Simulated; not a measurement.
# GaMn3O, BLYP with spin-orbit coupling: a self-consistent calculation at fixed positions

Program: an electronic-structure code (development build), plane waves with its own PAW datasets. The cell is a known structure type with other elements put in, at an estimated volume. It was generated, and needn't be a real material.

## Input

Lengths are in Å, energies in eV and positions fractional. Keys for the starting density, mixing and convergence are left out.

```yaml
crystal:
  lattice:
    - [3.869535, 0.0, 0.0]
    - [0.0, 3.869535, 0.0]
    - [0.0, 0.0, 3.869535]
  atoms:
    - { symbol: Ga, position: [0.0, 0.0, 0.0] }
    - { symbol: Mn, position: [0.0, 0.5, 0.5], spin: 4.5, spin_axis: [1.0, 0.0, 0.0] }
    - { symbol: Mn, position: [0.5, 0.0, 0.5], spin: 4.5, spin_axis: [-0.5, 0.86602, 0.0] }
    - { symbol: Mn, position: [0.5, 0.5, 0.0], spin: 4.5, spin_axis: [-0.49999, -0.86603, 0.0] }
    - { symbol: O, position: [0.5, 0.5, 0.5] }
kpoints:
  mp_grid: { grid: [5, 5, 5], shift: [0.5, 0.5, 0.5] }
magnetization:
  noncollinear: true
  spin_orbit: true
scf:
  occupations: { method: fermi_dirac, width: 0.0196 }
hamiltonian:
  pseudopotentials: { kind: paw_fr }
  xc: blyp
basis:
  ecutwfc: 420
```

## Result

- Free energy: -16080.2750 eV per cell, -3216.0550 eV per atom (its zero depends on the PAW datasets)
- Energy extrapolated to zero smearing: -16080.2716 eV per cell
- Valence electrons: 64
- k-points at the start of the run: 39
- Spin: spinor wavefunctions
- Total spin moment of the cell: about (0.0, 0.0, 0.0) μB

Electrons near each atom are the smooth valence density's integral over a sphere (radii in Å: Ga 1.40, Mn 1.40, O 0.95). The spheres may overlap, only waves up to 11 Å⁻¹ are summed, and the values aren't ionic charges. The spin moments are the program's own, under a smooth weight round each atom that overlaps its neighbours', so an atom can show some of a neighbour's spin and they needn't add up to the total.

| Atom | Electrons | Spin moment (x, y, z), μB |
|---|---|---|
| Ga 1 | 12.30 | 0.00, 0.00, 0.00 |
| Mn 2 | 15.01 | 0.90, 2.10, 0.00 |
| Mn 3 | 15.01 | -2.26, -0.28, 0.00 |
| Mn 4 | 15.01 | 1.41, -1.80, 0.00 |
| O 5 | 5.92 | 0.00, 0.00, 0.00 |

Long-wave Fourier components of the smooth valence density, as its integral over the cell times exp(-iG·r), in electrons:

| h k l | d, Å | Re | Im |
|---|---|---|---|
| 0 0 1 | 3.869 | -6.40 | 0.00 |
| 0 1 0 | 3.869 | -6.40 | 0.00 |
| 1 0 0 | 3.869 | -6.40 | 0.00 |
| 0 1 1 | 2.736 | 2.82 | 0.00 |
| 0 1 -1 | 2.736 | 2.82 | 0.00 |
| 1 0 1 | 2.736 | 2.82 | 0.00 |
| 1 0 -1 | 2.736 | 2.82 | 0.00 |
| 1 1 0 | 2.736 | 2.82 | 0.00 |
| 1 -1 0 | 2.736 | 2.82 | 0.00 |
| 1 1 1 | 2.234 | 29.2 | 0.00 |
| 1 1 -1 | 2.234 | 29.2 | 0.00 |
| 1 -1 1 | 2.234 | 29.2 | 0.00 |
| 1 -1 -1 | 2.234 | 29.2 | 0.00 |
| 0 0 2 | 1.935 | 31.5 | 0.00 |

A later search on this cell and these settings reached a state 11 meV per atom lower, so the state above isn't the ground state.
